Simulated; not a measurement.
# Ni2LuIn, PBE with spin-orbit coupling: a self-consistent calculation at fixed positions

Program: an electronic-structure code (development build), plane waves with its own PAW datasets. The cell is a known structure type with other elements put in, then strained and with its atoms displaced. It was generated, and needn't be a real material.

## Input

Lengths are in Å, energies in eV and positions fractional. Keys for the starting density, mixing and convergence are left out.

```yaml
crystal:
  lattice:
    - [0.011896, 3.10182, 3.142397]
    - [3.230227, -0.07501, 3.229303]
    - [3.156346, 3.114845, -0.001129]
  atoms:
    - { symbol: Ni, position: [0.223192, 0.282457, 0.207995], spin: 2, spin_axis: [0.71177, 0.70241, -0.00025] }
    - { symbol: Ni, position: [0.762052, 0.7425, 0.731345], spin: 2, spin_axis: [0.71177, 0.70241, -0.00025] }
    - { symbol: Lu, position: [0.004186, 0.98166, 0.02552] }
    - { symbol: In, position: [0.459185, 0.481683, 0.509205] }
kpoints:
  mp_grid: { grid: [5, 5, 5], shift: [0.0, 0.0, 0.5] }
magnetization:
  noncollinear: true
  spin_orbit: true
scf:
  occupations: { method: fermi_dirac }
hamiltonian:
  pseudopotentials: { kind: paw_fr }
  xc: pbe
basis:
  ecutwfc: 420
```

## Result

- Free energy: -32030.5610 eV per cell, -8007.6403 eV per atom (its zero depends on the PAW datasets)
- Energy extrapolated to zero smearing: -32030.5201 eV per cell
- Valence electrons: 74
- k-points at the start of the run: 125
- Spin: spinor wavefunctions, with every site's spin moment under 0.01 μB

Electrons near each atom are the smooth valence density's integral over a sphere (radii in Å: Ni 1.38, Lu 1.40, In 1.40). The spheres may overlap, only waves up to 11 Å⁻¹ are summed, and the values aren't ionic charges.

| Atom | Electrons |
|---|---|
| Ni 1 | 17.72 |
| Ni 2 | 17.70 |
| Lu 3 | 23.15 |
| In 4 | 11.74 |

Long-wave Fourier components of the smooth valence density, as its integral over the cell times exp(-iG·r), in electrons:

| h k l | d, Å | Re | Im |
|---|---|---|---|
| 0 1 0 | 3.755 | 6.49 | 1.49 |
| 0 0 1 | 3.641 | 12.1 | -2.13 |
| 1 1 1 | 3.638 | 8.55 | -4.41 |
| 1 0 0 | 3.620 | 14.1 | -2.56 |
| 0 1 1 | 3.186 | -2.12 | -3.51 |
| 1 1 0 | 3.185 | -2.90 | 5.40 |
| 1 0 1 | 3.144 | -1.51 | -8.17 |
| 1 2 1 | 2.283 | 42.3 | 4.81 |
| 0 1 -1 | 2.269 | 40.9 | -1.24 |
| 1 -1 0 | 2.260 | 41.5 | 1.58 |
| 1 0 -1 | 2.223 | 41.4 | 0.25 |
| 1 1 2 | 2.217 | 39.8 | 5.90 |
| 2 1 1 | 2.208 | 40.0 | 6.08 |
| 1 2 0 | 1.951 | 10.5 | 0.04 |

This state isn't known to be the ground state.
